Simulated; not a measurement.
# Mg3BiDy8Si8, PBE: a self-consistent calculation at fixed positions

Program: an electronic-structure code (development build), plane waves with its own PAW datasets. The cell is a crystal's, with a point defect. It was generated, and needn't be a real material.

## Input

Lengths are in Å, energies in eV and positions fractional. Keys for the starting density, mixing and convergence are left out.

```yaml
crystal:
  lattice:
    - [7.106734, -0.096394, 0.048462]
    - [-0.096394, 7.432954, -0.128477]
    - [0.0569, -0.150847, 8.309414]
  atoms:
    - { symbol: Mg, position: [0.995422, 0.991248, 0.995711] }
    - { symbol: Mg, position: [0.003386, 0.002304, 0.496907] }
    - { symbol: Bi, position: [0.50136, 0.501438, 0.000611] }
    - { symbol: Mg, position: [0.496592, 0.500276, 0.500719] }
    - { symbol: Dy, position: [0.180638, 0.678187, 0.250888] }
    - { symbol: Dy, position: [0.174386, 0.6743, 0.744622] }
    - { symbol: Dy, position: [0.322146, 0.177488, 0.249108] }
    - { symbol: Dy, position: [0.323269, 0.179273, 0.75603] }
    - { symbol: Dy, position: [0.821173, 0.322717, 0.253494] }
    - { symbol: Dy, position: [0.818218, 0.321881, 0.749856] }
    - { symbol: Dy, position: [0.678468, 0.824444, 0.256089] }
    - { symbol: Dy, position: [0.67965, 0.821933, 0.756824] }
    - { symbol: Si, position: [0.379597, 0.883791, 0.001968] }
    - { symbol: Si, position: [0.378902, 0.88335, 0.498632] }
    - { symbol: Si, position: [0.119539, 0.380197, 0.999977] }
    - { symbol: Si, position: [0.117348, 0.380669, 0.498445] }
    - { symbol: Si, position: [0.61435, 0.114328, 0.999757] }
    - { symbol: Si, position: [0.612551, 0.119836, 0.498535] }
    - { symbol: Si, position: [0.887495, 0.613903, 0.000958] }
    - { symbol: Si, position: [0.877978, 0.6153, 0.503792] }
kpoints:
  mp_grid: { grid: [3, 3, 2], shift: [0.5, 0.5, 0.5] }
magnetization:
  spin_polarized: false
scf:
  occupations: { method: gaussian, width: 0.0272 }
  lower_state_search: "off"
hamiltonian:
  pseudopotentials: { kind: paw }
  xc: pbe
basis:
  ecutwfc: 420
```

## Result

- Free energy: -108076.9586 eV per cell, -5403.8479 eV per atom (its zero depends on the PAW datasets)
- Energy extrapolated to zero smearing: -108076.9217 eV per cell
- Valence electrons: 237
- k-points at the start of the run: 9
- Spin: not polarised

Electrons near each atom are the smooth valence density's integral over a sphere (radii in Å: Mg 1.40, Bi 1.40, Dy 1.40, Si 1.40). The spheres may overlap, only waves up to 11 Å⁻¹ are summed, and the values aren't ionic charges.

| Atom | Electrons |
|---|---|
| Mg 1 | 8.94 |
| Mg 2 | 8.93 |
| Bi 3 | 12.94 |
| Mg 4 | 8.95 |
| Dy 5 | 17.95 |
| Dy 6 | 17.95 |
| Dy 7 | 17.94 |
| Dy 8 | 17.94 |
| Dy 9 | 17.94 |
| Dy 10 | 17.94 |
| Dy 11 | 17.93 |
| Dy 12 | 17.93 |
| Si 13 | 3.42 |
| Si 14 | 3.40 |
| Si 15 | 3.40 |
| Si 16 | 3.37 |
| Si 17 | 3.43 |
| Si 18 | 3.40 |
| Si 19 | 3.40 |
| Si 20 | 3.36 |

Long-wave Fourier components of the smooth valence density, as its integral over the cell times exp(-iG·r), in electrons:

| h k l | d, Å | Re | Im |
|---|---|---|---|
| 0 0 1 | 8.305 | 3.92 | -0.03 |
| 0 1 0 | 7.428 | -4.19 | 0.02 |
| 1 0 0 | 7.104 | -4.21 | 0.17 |
| 0 1 -1 | 5.636 | -2.66 | 0.62 |
| 0 1 1 | 5.442 | -2.25 | -0.81 |
| 1 0 1 | 5.434 | -4.67 | 0.74 |
| 1 0 -1 | 5.364 | -3.33 | -0.22 |
| 1 -1 0 | 5.202 | 0.11 | -0.65 |
| 1 1 0 | 5.068 | 0.22 | 1.46 |
| 1 -1 1 | 4.478 | 4.71 | -0.24 |
| 1 1 -1 | 4.355 | 2.16 | 1.02 |
| 1 -1 -1 | 4.343 | 3.18 | -1.16 |
| 1 1 1 | 4.298 | 0.02 | 0.11 |
| 0 0 2 | 4.152 | -70.8 | 3.85 |

This state isn't known to be the ground state.
